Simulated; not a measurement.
# Si4Pb2Zn10, a composed functional: a self-consistent calculation at fixed positions

Program: an electronic-structure code (development build), plane waves with its own PAW datasets. The cell is a known structure type with other elements put in, at an estimated volume, with no exact symmetry. It was generated, and needn't be a real material.

## Input

Lengths are in Å, energies in eV and positions fractional. Keys for the starting density, mixing and convergence are left out.

```yaml
crystal:
  lattice:
    - [4.18654012, -0.00983041, -0.05142797]
    - [2.11158429, -7.98378988, -0.04449338]
    - [0.10512288, -0.02060413, -8.2824614]
  atoms:
    - { symbol: Si, position: [0.841251, 0.374474, 0.696768] }
    - { symbol: Si, position: [0.111097, 0.59348, 0.258364] }
    - { symbol: Si, position: [0.994889, 0.000496, 0.98482] }
    - { symbol: Si, position: [0.963545, 0.021557, 0.500608] }
    - { symbol: Pb, position: [0.413401, 0.078405, 0.768999] }
    - { symbol: Pb, position: [0.572398, 0.893745, 0.2509] }
    - { symbol: Zn, position: [0.241572, 0.618144, 0.906424] }
    - { symbol: Zn, position: [0.762734, 0.406186, 0.392276] }
    - { symbol: Zn, position: [0.759423, 0.376362, 0.093928] }
    - { symbol: Zn, position: [0.182457, 0.580545, 0.635562] }
    - { symbol: Zn, position: [0.369763, 0.300344, 0.956279] }
    - { symbol: Zn, position: [0.665636, 0.706239, 0.480517] }
    - { symbol: Zn, position: [0.608195, 0.707029, 0.006119] }
    - { symbol: Zn, position: [0.292688, 0.299033, 0.50411] }
    - { symbol: Zn, position: [0.598555, 0.768894, 0.755147] }
    - { symbol: Zn, position: [0.366354, 0.210042, 0.256033] }
kpoints:
  mp_grid: { grid: [5, 3, 2], shift: [0.0, 0.5, 0.5] }
magnetization:
  spin_polarized: false
scf:
  occupations: { method: fermi_dirac, width: 0.0141 }
  lower_state_search: "off"
hamiltonian:
  pseudopotentials: { kind: paw }
  xc:
    exchange: { pbe: { weight: 1.0, kappa: 0.497, mu: 0.2708 } }
    correlation: pbe
basis:
  ecutwfc: 420
```

## Result

- Free energy: -59804.0476 eV per cell, -3737.7530 eV per atom (its zero depends on the PAW datasets)
- Energy extrapolated to zero smearing: -59804.0456 eV per cell
- Valence electrons: 164
- k-points at the start of the run: 15
- Spin: not polarised

Electrons near each atom are the smooth valence density's integral over a sphere (radii in Å: Si 1.40, Pb 1.40, Zn 1.40). The spheres may overlap, only waves up to 11 Å⁻¹ are summed, and the values aren't ionic charges.

| Atom | Electrons |
|---|---|
| Si 1 | 3.15 |
| Si 2 | 3.04 |
| Si 3 | 2.95 |
| Si 4 | 2.82 |
| Pb 5 | 12.31 |
| Pb 6 | 12.31 |
| Zn 7 | 11.72 |
| Zn 8 | 11.56 |
| Zn 9 | 11.38 |
| Zn 10 | 11.48 |
| Zn 11 | 11.61 |
| Zn 12 | 11.60 |
| Zn 13 | 11.89 |
| Zn 14 | 11.75 |
| Zn 15 | 11.72 |
| Zn 16 | 11.49 |

Long-wave Fourier components of the smooth valence density, as its integral over the cell times exp(-iG·r), in electrons:

| h k l | d, Å | Re | Im |
|---|---|---|---|
| 0 0 1 | 8.280 | 2.29 | 3.03 |
| 0 1 0 | 7.979 | -22.0 | 0.32 |
| 0 1 1 | 5.759 | -14.0 | 0.72 |
| 0 1 -1 | 5.732 | 18.3 | 4.22 |
| 0 0 2 | 4.140 | 7.15 | 9.18 |
| 1 1 0 | 4.053 | -35.7 | -5.75 |
| 1 0 0 | 4.044 | -40.7 | -2.59 |
| 0 2 0 | 3.989 | -28.2 | 0.64 |
| 0 1 2 | 3.682 | -28.1 | -0.83 |
| 1 1 1 | 3.677 | 0.67 | 1.16 |
| 0 1 -2 | 3.668 | -29.1 | -4.00 |
| 1 0 1 | 3.667 | 9.93 | -1.94 |
| 1 1 -1 | 3.604 | 21.7 | 1.28 |
| 1 0 -1 | 3.602 | -29.1 | -2.44 |

This state isn't known to be the ground state.
